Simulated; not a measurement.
# Nb6Ga2, LDA: a self-consistent calculation at fixed positions

Program: an electronic-structure code (development build), plane waves with its own PAW datasets. The cell is disordered. It was generated, and needn't be a real material.

## Input

Lengths are in Å, energies in eV and positions fractional. Keys for the starting density, mixing and convergence are left out.

```yaml
crystal:
  lattice:
    - [5.371691, 1.029653, -0.42778]
    - [0.612954, 4.573134, 0.648869]
    - [-0.182806, 0.955065, 5.930963]
  atoms:
    - { symbol: Nb, position: [0.020817, 0.716569, 0.355158] }
    - { symbol: Nb, position: [0.096909, 0.606401, 0.907244] }
    - { symbol: Nb, position: [0.579445, 0.338143, 0.166912] }
    - { symbol: Nb, position: [0.598114, 0.920861, 0.928096] }
    - { symbol: Nb, position: [0.927302, 0.175674, 0.561166] }
    - { symbol: Nb, position: [0.482374, 0.553289, 0.644811] }
    - { symbol: Ga, position: [0.951671, 0.141809, 0.977981] }
    - { symbol: Ga, position: [0.378244, 0.140958, 0.508334] }
kpoints:
  mp_grid: { grid: [4, 4, 3], shift: [0.0, 0.0, 0.0] }
magnetization:
  spin_polarized: false
scf:
  occupations: { method: tetrahedron }
  lower_state_search: "off"
hamiltonian:
  pseudopotentials: { kind: paw }
  xc: lda
basis:
  ecutwfc: 420
```

## Result

- Free energy: -34064.4571 eV per cell, -4258.0571 eV per atom (its zero depends on the PAW datasets)
- Valence electrons: 104
- k-points at the start of the run: 26
- Spin: not polarised

Electrons near each atom are the smooth valence density's integral over a sphere (radii in Å: Nb 1.40, Ga 1.40). The spheres may overlap, only waves up to 11 Å⁻¹ are summed, and the values aren't ionic charges.

| Atom | Electrons |
|---|---|
| Nb 1 | 11.61 |
| Nb 2 | 11.69 |
| Nb 3 | 11.73 |
| Nb 4 | 11.70 |
| Nb 5 | 11.82 |
| Nb 6 | 11.71 |
| Ga 7 | 12.98 |
| Ga 8 | 12.87 |

Long-wave Fourier components of the smooth valence density, as its integral over the cell times exp(-iG·r), in electrons:

| h k l | d, Å | Re | Im |
|---|---|---|---|
| 0 0 1 | 5.659 | 0.74 | 7.50 |
| 1 0 0 | 5.144 | 2.87 | 2.59 |
| 1 0 -1 | 4.202 | 2.97 | 13.2 |
| 0 1 0 | 4.194 | 3.06 | -10.5 |
| 0 1 1 | 4.071 | -1.02 | 6.18 |
| 1 1 0 | 3.980 | 9.75 | 10.9 |
| 1 1 1 | 3.558 | 11.1 | 2.31 |
| 1 0 1 | 3.505 | 8.25 | 7.93 |
| 1 1 -1 | 3.019 | -4.73 | 3.26 |
| 0 1 -1 | 2.939 | 2.62 | 2.67 |
| 1 -1 -1 | 2.920 | 10.7 | 13.1 |
| 0 0 2 | 2.829 | 21.9 | 2.41 |
| 1 -1 0 | 2.816 | -1.15 | 1.51 |
| 0 1 2 | 2.814 | 0.41 | -7.27 |

This state isn't known to be the ground state.
